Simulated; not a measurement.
# YPd3, r2SCAN: a self-consistent calculation at fixed positions

Program: an electronic-structure code (development build), plane waves with its own PAW datasets. The cell matches entry 1522384 of the Crystallography Open Database, at 0.989 times its volume per atom.

## Input

Lengths are in Å, energies in eV and positions fractional. Keys for the starting density, mixing and convergence are left out.

```yaml
crystal:
  lattice:
    - [4.053014, 0.0, 0.0]
    - [0.0, 4.053014, 0.0]
    - [0.0, 0.0, 4.053014]
  atoms:
    - { symbol: "Y", position: [0.0, 0.0, 0.0] }
    - { symbol: Pd, position: [0.0, 0.5, 0.5] }
    - { symbol: Pd, position: [0.5, 0.0, 0.5] }
    - { symbol: Pd, position: [0.5, 0.5, 0.0] }
kpoints:
  mp_grid: { grid: [5, 5, 5], shift: [0.5, 0.5, 0.5] }
magnetization:
  spin_polarized: false
scf:
  occupations: { method: fermi_dirac }
  lower_state_search: "off"
hamiltonian:
  pseudopotentials: { kind: paw }
  xc: r2scan
basis:
  ecutwfc: 500
```

## Result

- Free energy: -24820.4828 eV per cell, -6205.1207 eV per atom (its zero depends on the PAW datasets)
- Energy extrapolated to zero smearing: -24820.4523 eV per cell
- Valence electrons: 65
- k-points at the start of the run: 10
- Spin: not polarised

Electrons near each atom are the smooth valence density's integral over a sphere (radii in Å: Y 1.40, Pd 1.40). The spheres may overlap, only waves up to 11 Å⁻¹ are summed, and the values aren't ionic charges.

| Atom | Electrons |
|---|---|
| Y 1 | 9.09 |
| Pd 2 | 17.45 |
| Pd 3 | 17.45 |
| Pd 4 | 17.45 |

Long-wave Fourier components of the smooth valence density, as its integral over the cell times exp(-iG·r), in electrons:

| h k l | d, Å | Re | Im |
|---|---|---|---|
| 0 0 1 | 4.053 | -7.11 | 0.00 |
| 0 1 0 | 4.053 | -7.11 | 0.00 |
| 1 0 0 | 4.053 | -7.11 | 0.00 |
| 0 1 1 | 2.866 | -6.29 | 0.00 |
| 0 1 -1 | 2.866 | -6.29 | 0.00 |
| 1 0 1 | 2.866 | -6.29 | 0.00 |
| 1 0 -1 | 2.866 | -6.29 | 0.00 |
| 1 1 0 | 2.866 | -6.29 | 0.00 |
| 1 -1 0 | 2.866 | -6.29 | 0.00 |
| 1 1 1 | 2.340 | 31.2 | 0.00 |
| 1 1 -1 | 2.340 | 31.2 | 0.00 |
| 1 -1 1 | 2.340 | 31.2 | 0.00 |
| 1 -1 -1 | 2.340 | 31.2 | 0.00 |
| 0 0 2 | 2.026 | 25.6 | 0.00 |

This state isn't known to be the ground state.
